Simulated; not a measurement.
# Sc2Ru2, a composed functional: a self-consistent calculation at fixed positions

Program: an electronic-structure code (development build), plane waves with its own PAW datasets. The cell is strained, with displaced atoms. It was generated, and needn't be a real material.

## Input

Lengths are in Å, energies in eV and positions fractional. Keys for the starting density, mixing and convergence are left out.

```yaml
crystal:
  lattice:
    - [6.507458, 0.009393, 0.016677]
    - [0.004697, 3.173686, 0.007198]
    - [0.008339, 0.007198, 3.241752]
  atoms:
    - { symbol: Sc, position: [0.241976, 0.504013, 0.48115] }
    - { symbol: Sc, position: [0.75191, 0.496824, 0.48494] }
    - { symbol: Ru, position: [0.021199, 0.98178, 0.962224] }
    - { symbol: Ru, position: [0.4756, 0.980644, 0.009645] }
kpoints:
  mp_grid: { grid: [3, 6, 6], shift: [0.5, 0.0, 0.0] }
magnetization:
  spin_polarized: false
scf:
  occupations: { method: fermi_dirac }
  lower_state_search: "off"
hamiltonian:
  pseudopotentials: { kind: paw }
  xc: { exchange: rpbe, correlation: lyp }
basis:
  ecutwfc: 420
```

## Result

- Free energy: -16050.6369 eV per cell, -4012.6592 eV per atom (its zero depends on the PAW datasets)
- Energy extrapolated to zero smearing: -16050.5855 eV per cell
- Valence electrons: 54
- k-points at the start of the run: 56
- Spin: not polarised

Electrons near each atom are the smooth valence density's integral over a sphere (radii in Å: Sc 1.40, Ru 1.40). The spheres may overlap, only waves up to 11 Å⁻¹ are summed, and the values aren't ionic charges.

| Atom | Electrons |
|---|---|
| Sc 1 | 10.02 |
| Sc 2 | 9.69 |
| Ru 3 | 15.25 |
| Ru 4 | 15.19 |

Long-wave Fourier components of the smooth valence density, as its integral over the cell times exp(-iG·r), in electrons:

| h k l | d, Å | Re | Im |
|---|---|---|---|
| 1 0 0 | 6.507 | 0.63 | -4.10 |
| 2 0 0 | 3.254 | 6.45 | -0.12 |
| 0 0 1 | 3.242 | 6.99 | 0.37 |
| 0 1 0 | 3.174 | 6.94 | 2.46 |
| 1 0 1 | 2.908 | -0.54 | 0.10 |
| 1 0 -1 | 2.896 | -0.65 | -5.36 |
| 1 1 0 | 2.856 | 0.25 | -2.65 |
| 1 -1 0 | 2.849 | -0.93 | -2.54 |
| 2 0 1 | 2.302 | 23.8 | 2.95 |
| 2 0 -1 | 2.291 | 22.5 | -1.54 |
| 2 1 0 | 2.275 | 23.0 | 2.21 |
| 0 1 1 | 2.273 | 23.2 | 3.85 |
| 2 -1 0 | 2.269 | 23.0 | -0.93 |
| 0 1 -1 | 2.263 | 23.3 | -0.63 |

This state isn't known to be the ground state.
